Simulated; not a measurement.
# Pd6C8, r2SCAN: a self-consistent calculation at fixed positions

Program: an electronic-structure code (development build), plane waves with its own PAW datasets. The cell is a known structure type with other elements put in, at an estimated volume. It was generated, and needn't be a real material.

## Input

Lengths are in Å, energies in eV and positions fractional. Keys for the starting density, mixing and convergence are left out.

```yaml
crystal:
  lattice:
    - [-5.232934, 0.0, 2.137123]
    - [0.0, 0.0, 4.274246]
    - [0.0, 6.363323, 2.137123]
  atoms:
    - { symbol: Pd, position: [0.50376, 0.15907, 0.16458] }
    - { symbol: Pd, position: [0.49624, 0.82741, 0.83542] }
    - { symbol: Pd, position: [0.99624, 0.91283, 0.66458] }
    - { symbol: Pd, position: [0.00376, 0.57365, 0.33542] }
    - { symbol: C, position: [0.8348, 0.8393, 0.9998] }
    - { symbol: C, position: [0.1652, 0.6739, 0.0002] }
    - { symbol: C, position: [0.6652, 0.9241, 0.4998] }
    - { symbol: C, position: [0.3348, 0.0891, 0.5002] }
    - { symbol: C, position: [0.3202, 0.425, 0.8456] }
    - { symbol: C, position: [0.6798, 0.5908, 0.1544] }
    - { symbol: C, position: [0.1798, 0.9952, 0.3456] }
    - { symbol: C, position: [0.8202, 0.5206, 0.6544] }
    - { symbol: Pd, position: [0.0, 0.25, 0.0] }
    - { symbol: Pd, position: [0.5, 0.5, 0.5] }
kpoints:
  mp_grid: { grid: [4, 5, 3], shift: [0.0, 0.0, 0.0] }
magnetization:
  spin_polarized: false
scf:
  occupations: { method: fermi_dirac }
  lower_state_search: "off"
hamiltonian:
  pseudopotentials: { kind: paw }
  xc: r2scan
basis:
  ecutwfc: 500
```

## Result

- Free energy: -43905.0843 eV per cell, -3136.0775 eV per atom (its zero depends on the PAW datasets)
- Energy extrapolated to zero smearing: -43904.9863 eV per cell
- Valence electrons: 140
- k-points at the start of the run: 31
- Spin: not polarised

Electrons near each atom are the smooth valence density's integral over a sphere (radii in Å: Pd 1.40, C 1.06). The spheres may overlap, only waves up to 11 Å⁻¹ are summed, and the values aren't ionic charges.

| Atom | Electrons |
|---|---|
| Pd 1 | 17.55 |
| Pd 2 | 17.55 |
| Pd 3 | 17.55 |
| Pd 4 | 17.55 |
| C 5 | 3.87 |
| C 6 | 3.88 |
| C 7 | 3.88 |
| C 8 | 3.88 |
| C 9 | 3.72 |
| C 10 | 3.72 |
| C 11 | 3.72 |
| C 12 | 3.72 |
| Pd 13 | 17.53 |
| Pd 14 | 17.53 |

Long-wave Fourier components of the smooth valence density, as its integral over the cell times exp(-iG·r), in electrons:

| h k l | d, Å | Re | Im |
|---|---|---|---|
| 1 0 1 | 4.042 | 2.34 | 0.00 |
| 1 0 -1 | 4.042 | 2.34 | 0.00 |
| 0 1 0 | 3.779 | -0.28 | 5.26 |
| 0 1 1 | 3.779 | -5.26 | -0.28 |
| 1 1 0 | 3.779 | -5.26 | -0.28 |
| 1 1 1 | 3.779 | -0.28 | 5.26 |
| 0 0 2 | 3.182 | 7.04 | 0.00 |
| 0 1 2 | 2.894 | -25.4 | -27.4 |
| 0 1 -1 | 2.894 | 27.4 | -25.4 |
| 1 1 2 | 2.894 | 27.4 | -25.4 |
| 1 1 -1 | 2.894 | -25.4 | -27.4 |
| 1 0 2 | 2.719 | 7.42 | 0.00 |
| 1 0 -2 | 2.719 | -7.42 | 0.00 |
| 1 -1 0 | 2.644 | 2.32 | -2.18 |

This state isn't known to be the ground state.
